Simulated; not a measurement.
# Rh2Sn2Cl2, r2SCAN: a self-consistent calculation at fixed positions

Program: an electronic-structure code (development build), plane waves with its own PAW datasets. The cell is a known structure type with other elements put in, at an estimated volume. It was generated, and needn't be a real material.

## Input

Lengths are in Å, energies in eV and positions fractional. Keys for the starting density, mixing and convergence are left out.

```yaml
crystal:
  lattice:
    - [4.18129389, 0.0, 0.0]
    - [0.0, 3.67953886, 0.0]
    - [0.0, 0.0, 8.52984044]
  atoms:
    - { symbol: Rh, position: [0.0, 0.5, 0.097] }
    - { symbol: Rh, position: [0.5, 0.0, 0.903] }
    - { symbol: Sn, position: [0.0, 0.0, 0.917] }
    - { symbol: Sn, position: [0.5, 0.5, 0.083] }
    - { symbol: Cl, position: [0.0, 0.0, 0.305] }
    - { symbol: Cl, position: [0.5, 0.5, 0.695] }
kpoints:
  mp_grid: { grid: [4, 5, 2], shift: [0.0, 0.0, 0.0] }
magnetization:
  spin_polarized: false
scf:
  occupations: { method: fermi_dirac }
  lower_state_search: "off"
hamiltonian:
  pseudopotentials: { kind: paw }
  xc: r2scan
basis:
  ecutwfc: 500
```

## Result

- Free energy: -27067.1494 eV per cell, -4511.1916 eV per atom (its zero depends on the PAW datasets)
- Energy extrapolated to zero smearing: -27067.1231 eV per cell
- Valence electrons: 76
- k-points at the start of the run: 18
- Spin: not polarised

Electrons near each atom are the smooth valence density's integral over a sphere (radii in Å: Rh 1.40, Sn 1.40, Cl 1.28). The spheres may overlap, only waves up to 11 Å⁻¹ are summed, and the values aren't ionic charges.

| Atom | Electrons |
|---|---|
| Rh 1 | 17.56 |
| Rh 2 | 17.56 |
| Sn 3 | 13.61 |
| Sn 4 | 13.61 |
| Cl 5 | 6.20 |
| Cl 6 | 6.20 |

Long-wave Fourier components of the smooth valence density, as its integral over the cell times exp(-iG·r), in electrons:

| h k l | d, Å | Re | Im |
|---|---|---|---|
| 0 0 1 | 8.530 | 44.0 | 0.00 |
| 0 0 2 | 4.265 | 12.4 | 0.00 |
| 1 0 1 | 3.755 | 0.00 | -13.4 |
| 1 0 -1 | 3.755 | 0.00 | 13.4 |
| 0 1 1 | 3.379 | 0.00 | 14.6 |
| 0 1 -1 | 3.379 | 0.00 | -14.6 |
| 1 0 2 | 2.986 | 0.00 | -1.85 |
| 1 0 -2 | 2.986 | 0.00 | 1.85 |
| 0 0 3 | 2.843 | 0.75 | 0.00 |
| 0 1 2 | 2.786 | 0.00 | 36.2 |
| 0 1 -2 | 2.786 | 0.00 | -36.2 |
| 1 1 0 | 2.762 | 1.03 | 0.00 |
| 1 -1 0 | 2.762 | 1.03 | 0.00 |
| 1 1 1 | 2.628 | -5.17 | 0.00 |

This state isn't known to be the ground state.
